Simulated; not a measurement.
# F6MoNa, PBE: a self-consistent calculation at fixed positions

Program: an electronic-structure code (development build), plane waves with its own PAW datasets. The cell is strained, with displaced atoms. It was generated, and needn't be a real material.

## Input

Lengths are in Å, energies in eV and positions fractional. Keys for the starting density, mixing and convergence are left out.

```yaml
crystal:
  lattice:
    - [0.060734, 4.123914, 4.071769]
    - [4.093285, 0.017328, 4.115175]
    - [4.057436, 4.131471, 0.053177]
  atoms:
    - { symbol: F, position: [0.788359, 0.207205, 0.217834] }
    - { symbol: F, position: [0.206383, 0.785615, 0.219191] }
    - { symbol: F, position: [0.212123, 0.785317, 0.790347] }
    - { symbol: F, position: [0.792704, 0.21013, 0.779308] }
    - { symbol: F, position: [0.206542, 0.211681, 0.788606] }
    - { symbol: F, position: [0.792092, 0.782343, 0.218433] }
    - { symbol: Mo, position: [0.007534, 0.994773, 0.997764] }
    - { symbol: Na, position: [0.504438, 0.495795, 0.507722] }
kpoints:
  mp_grid: { grid: [4, 4, 4], shift: [0.5, 0.0, 0.5] }
magnetization:
  spin_polarized: false
scf:
  occupations: { method: fermi_dirac }
  lower_state_search: "off"
hamiltonian:
  pseudopotentials: { kind: paw }
  xc: pbe
basis:
  ecutwfc: 420
```

## Result

- Free energy: -11293.6732 eV per cell, -1411.7091 eV per atom (its zero depends on the PAW datasets)
- Energy extrapolated to zero smearing: -11293.5490 eV per cell
- Valence electrons: 65
- k-points at the start of the run: 32
- Spin: not polarised

Electrons near each atom are the smooth valence density's integral over a sphere (radii in Å: F 0.96, Mo 1.40, Na 1.40). The spheres may overlap, only waves up to 11 Å⁻¹ are summed, and the values aren't ionic charges.

| Atom | Electrons |
|---|---|
| F 1 | 6.86 |
| F 2 | 6.86 |
| F 3 | 6.91 |
| F 4 | 6.83 |
| F 5 | 6.90 |
| F 6 | 6.86 |
| Mo 7 | 16.42 |
| Na 8 | 8.29 |

Long-wave Fourier components of the smooth valence density, as the integral over the cell of the density times exp(-iG·r), in electrons:

| h k l | d, Å | Re | Im |
|---|---|---|---|
| 1 1 1 | 4.758 | 11.9 | 0.44 |
| 0 1 0 | 4.731 | 11.6 | 0.27 |
| 0 0 1 | 4.675 | 10.7 | 0.35 |
| 1 0 0 | 4.663 | 12.5 | -0.17 |
| 1 0 1 | 4.119 | 30.5 | -1.52 |
| 1 1 0 | 4.066 | 30.7 | 0.08 |
| 0 1 1 | 4.044 | 30.5 | 0.48 |
| 1 2 1 | 2.902 | 5.59 | 0.07 |
| 2 1 1 | 2.897 | 5.85 | -1.19 |
| 1 1 2 | 2.894 | 5.05 | -0.75 |
| 0 1 -1 | 2.890 | 5.04 | 0.68 |
| 1 -1 0 | 2.877 | 5.58 | -0.75 |
| 1 0 -1 | 2.834 | 5.35 | -0.80 |
| 2 1 2 | 2.488 | -0.89 | 0.26 |

This state isn't known to be the ground state.
